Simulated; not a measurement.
# Co5Lu, a composed functional: a self-consistent calculation at fixed positions

Program: an electronic-structure code (development build), plane waves with its own PAW datasets. The cell is a known structure type with other elements put in, then strained and with its atoms displaced. It was generated, and needn't be a real material.

## Input

Lengths are in Å, energies in eV and positions fractional. Keys for the starting density, mixing and convergence are left out.

```yaml
crystal:
  lattice:
    - [4.813837, -0.05765, 0.007215]
    - [-2.456845, 4.171948, -0.020891]
    - [0.005944, -0.016442, 3.94529]
  atoms:
    - { symbol: Co, position: [0.5024, 0.021807, 0.533338] }
    - { symbol: Co, position: [0.527347, 0.54549, 0.493949] }
    - { symbol: Co, position: [0.03463, 0.499851, 0.549936] }
    - { symbol: Co, position: [0.35132, 0.712112, 0.993675] }
    - { symbol: Co, position: [0.669053, 0.328661, 0.010547] }
    - { symbol: Lu, position: [0.013261, 0.042929, 0.03339] }
kpoints:
  mp_grid: { grid: [5, 4, 5], shift: [0.0, 0.5, 0.0] }
magnetization:
  spin_polarized: false
scf:
  occupations: { method: fermi_dirac }
  lower_state_search: "off"
hamiltonian:
  pseudopotentials: { kind: paw }
  xc: { exchange: r2scan, correlation: pbesol }
basis:
  ecutwfc: 500
```

## Result

- Free energy: -40432.2959 eV per cell, -6738.7160 eV per atom (its zero depends on the PAW datasets)
- Energy extrapolated to zero smearing: -40432.1069 eV per cell
- Valence electrons: 110
- k-points at the start of the run: 50
- Spin: not polarised

Electrons near each atom are the smooth valence density's integral over a sphere (radii in Å: Co 1.39, Lu 1.40). The spheres may overlap, only waves up to 11 Å⁻¹ are summed, and the values aren't ionic charges.

| Atom | Electrons |
|---|---|
| Co 1 | 17.18 |
| Co 2 | 16.97 |
| Co 3 | 17.11 |
| Co 4 | 17.18 |
| Co 5 | 17.04 |
| Lu 6 | 23.01 |

Long-wave Fourier components of the smooth valence density, as the integral over the cell of the density times exp(-iG·r), in electrons:

| h k l | d, Å | Re | Im |
|---|---|---|---|
| 1 -1 0 | 4.206 | -11.3 | 5.70 |
| 0 1 0 | 4.142 | -4.83 | -1.97 |
| 1 0 0 | 4.119 | -10.1 | -1.10 |
| 0 0 1 | 3.945 | 6.11 | 2.31 |
| 1 -1 1 | 2.887 | 11.9 | -10.5 |
| 0 1 -1 | 2.869 | 20.3 | -1.14 |
| 1 -1 -1 | 2.868 | 13.6 | 9.69 |
| 1 0 -1 | 2.851 | 14.0 | 1.49 |
| 1 0 1 | 2.847 | 17.3 | -2.01 |
| 0 1 1 | 2.845 | 16.9 | -8.92 |
| 1 -2 0 | 2.420 | 24.2 | 1.03 |
| 2 -1 0 | 2.406 | 26.6 | 7.99 |
| 1 1 0 | 2.371 | 23.0 | -9.90 |
| 2 -2 0 | 2.103 | 34.7 | 4.47 |

This state isn't known to be the ground state. Spin polarisation was switched off, and a magnetic state may lie much lower.
